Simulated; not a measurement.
# S4Nb2Na2, HSE06: a self-consistent calculation at fixed positions

Program: an electronic-structure code (development build), plane waves with its own PAW datasets. The cell is strained, with displaced atoms. It was generated, and needn't be a real material.

## Input

Lengths are in Å, energies in eV and positions fractional. Keys for the starting density, mixing and convergence are left out.

```yaml
crystal:
  lattice:
    - [1.626781, 2.874362, -0.045291]
    - [-1.690113, 2.910927, -0.125512]
    - [0.346051, -0.42539, 14.897454]
  atoms:
    - { symbol: S, position: [0.347873, 0.338359, 0.144754] }
    - { symbol: S, position: [0.627886, 0.607812, 0.63631] }
    - { symbol: S, position: [0.313395, 0.303657, 0.356349] }
    - { symbol: S, position: [0.672604, 0.691183, 0.854048] }
    - { symbol: Nb, position: [0.06239, 0.016759, 0.250203] }
    - { symbol: Nb, position: [0.037476, 0.948931, 0.741623] }
    - { symbol: Na, position: [0.966317, 0.063623, 0.99898] }
    - { symbol: Na, position: [0.027487, 0.035657, 0.49306] }
kpoints:
  mp_grid: { grid: [4, 4, 1], shift: [0, 0, 0] }
magnetization:
  spin_polarized: false
scf:
  occupations: { method: fermi_dirac }
hamiltonian:
  pseudopotentials: { kind: paw }
  xc: hse06
basis:
  ecutwfc: 420
```

## Result

The hybrid ran on the mesh above. Its free energy and density were then corrected to a 6×6×2 mesh, by adding the change that a PBE run showed between the two meshes.

- Free energy: -15700.9156 eV per cell, -1962.6144 eV per atom (its zero depends on the PAW datasets)
- Valence electrons: 68
- k-points at the start of the run: 10
- Spin: not polarised

Electrons near each atom are the smooth valence density's integral over a sphere (radii in Å: S 1.32, Nb 1.40, Na 1.40). The spheres may overlap, only waves up to 11 Å⁻¹ are summed, and the values aren't ionic charges.

| Atom | Electrons |
|---|---|
| S 1 | 5.57 |
| S 2 | 5.61 |
| S 3 | 5.69 |
| S 4 | 5.48 |
| Nb 5 | 11.60 |
| Nb 6 | 11.42 |
| Na 7 | 8.31 |
| Na 8 | 8.37 |

Long-wave Fourier components of the smooth valence density, as the integral over the cell of the density times exp(-iG·r), in electrons:

| h k l | d, Å | Re | Im |
|---|---|---|---|
| 0 0 1 | 14.866 | -0.98 | -0.48 |
| 0 0 2 | 7.433 | -10.9 | -0.45 |
| 0 0 3 | 4.955 | 1.21 | -0.27 |
| 0 0 4 | 3.716 | 17.5 | 2.41 |
| 0 0 5 | 2.973 | -0.80 | -1.28 |
| 0 1 0 | 2.899 | 20.1 | -3.29 |
| 1 1 0 | 2.889 | 20.3 | -6.67 |
| 0 1 -1 | 2.884 | 8.99 | 0.39 |
| 1 1 -1 | 2.866 | -3.15 | 0.49 |
| 1 0 0 | 2.850 | 19.7 | -3.99 |
| 0 1 1 | 2.809 | -9.00 | -1.69 |
| 1 1 1 | 2.806 | 1.92 | 3.68 |
| 1 0 1 | 2.805 | -7.28 | 2.55 |
| 1 0 -1 | 2.793 | 6.76 | 3.22 |

This state isn't known to be the ground state.
